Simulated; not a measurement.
# O6La2Fe2, r2SCAN: a self-consistent calculation at fixed positions

Program: an electronic-structure code (development build), plane waves with its own PAW datasets. The cell is a known structure type with other elements put in, at an estimated volume. It was generated, and needn't be a real material.

## Input

Lengths are in Å, energies in eV and positions fractional. Keys for the starting density, mixing and convergence are left out.

```yaml
crystal:
  lattice:
    - [3.84909031, 0.0, 0.0]
    - [0.0, 7.69818063, 0.0]
    - [0.0, 0.0, 3.84909031]
  atoms:
    - { symbol: O, position: [0.5, 0.25, 0.0] }
    - { symbol: O, position: [0.5, 0.75, 0.0] }
    - { symbol: O, position: [0.0, 0.25, 0.5] }
    - { symbol: O, position: [0.0, 0.75, 0.5] }
    - { symbol: O, position: [0.5, 0.0, 0.5] }
    - { symbol: O, position: [0.5, 0.5, 0.5] }
    - { symbol: La, position: [0.0, 0.0, 0.0] }
    - { symbol: La, position: [0.0, 0.5, 0.0] }
    - { symbol: Fe, position: [0.5, 0.25, 0.5], spin: 4.0 }
    - { symbol: Fe, position: [0.5, 0.75, 0.5], spin: -4.0 }
kpoints:
  mp_grid: { grid: [5, 3, 5], shift: [0.5, 0.0, 0.5] }
magnetization:
  spin_polarized: true
scf:
  occupations: { method: gaussian, width: 0.0902 }
hamiltonian:
  pseudopotentials: { kind: paw }
  xc: r2scan
basis:
  ecutwfc: 500
```

## Result

- Free energy: -24923.6920 eV per cell, -2492.3692 eV per atom (its zero depends on the PAW datasets)
- Energy extrapolated to zero smearing: -24923.6889 eV per cell
- Valence electrons: 90
- k-points at the start of the run: 12
- Spin: collinear
- Total spin moment of the cell: about 0.0 μB

Electrons near each atom are the smooth valence density's integral over a sphere (radii in Å: O 0.95, La 1.40, Fe 1.40). The spheres may overlap, only waves up to 11 Å⁻¹ are summed, and the values aren't ionic charges. The spin moments are the program's own, from other spheres that don't overlap.

| Atom | Electrons | Spin moment, μB |
|---|---|---|
| O 1 | 5.79 | 0.17 |
| O 2 | 5.79 | -0.17 |
| O 3 | 5.79 | 0.17 |
| O 4 | 5.79 | -0.17 |
| O 5 | 5.79 | 0.00 |
| O 6 | 5.79 | 0.00 |
| La 7 | 8.08 | 0.00 |
| La 8 | 8.08 | 0.00 |
| Fe 9 | 16.72 | 3.62 |
| Fe 10 | 16.72 | -3.62 |

Long-wave Fourier components of the smooth valence density, as the integral over the cell of the density times exp(-iG·r), in electrons:

| h k l | d, Å | Re | Im |
|---|---|---|---|
| 0 2 0 | 3.849 | -24.2 | 0.00 |
| 0 0 1 | 3.849 | -24.2 | 0.00 |
| 1 0 0 | 3.849 | -24.2 | 0.00 |
| 0 2 1 | 2.722 | 19.4 | 0.00 |
| 0 2 -1 | 2.722 | 19.4 | 0.00 |
| 1 2 0 | 2.722 | 19.4 | 0.00 |
| 1 -2 0 | 2.722 | 19.4 | 0.00 |
| 1 0 1 | 2.722 | 19.4 | 0.00 |
| 1 0 -1 | 2.722 | 19.4 | 0.00 |
| 1 2 1 | 2.222 | 6.75 | 0.00 |
| 1 2 -1 | 2.222 | 6.75 | 0.00 |
| 1 -2 1 | 2.222 | 6.75 | 0.00 |
| 1 -2 -1 | 2.222 | 6.75 | 0.00 |
| 0 4 0 | 1.925 | 35.8 | 0.00 |

This state isn't known to be the ground state.
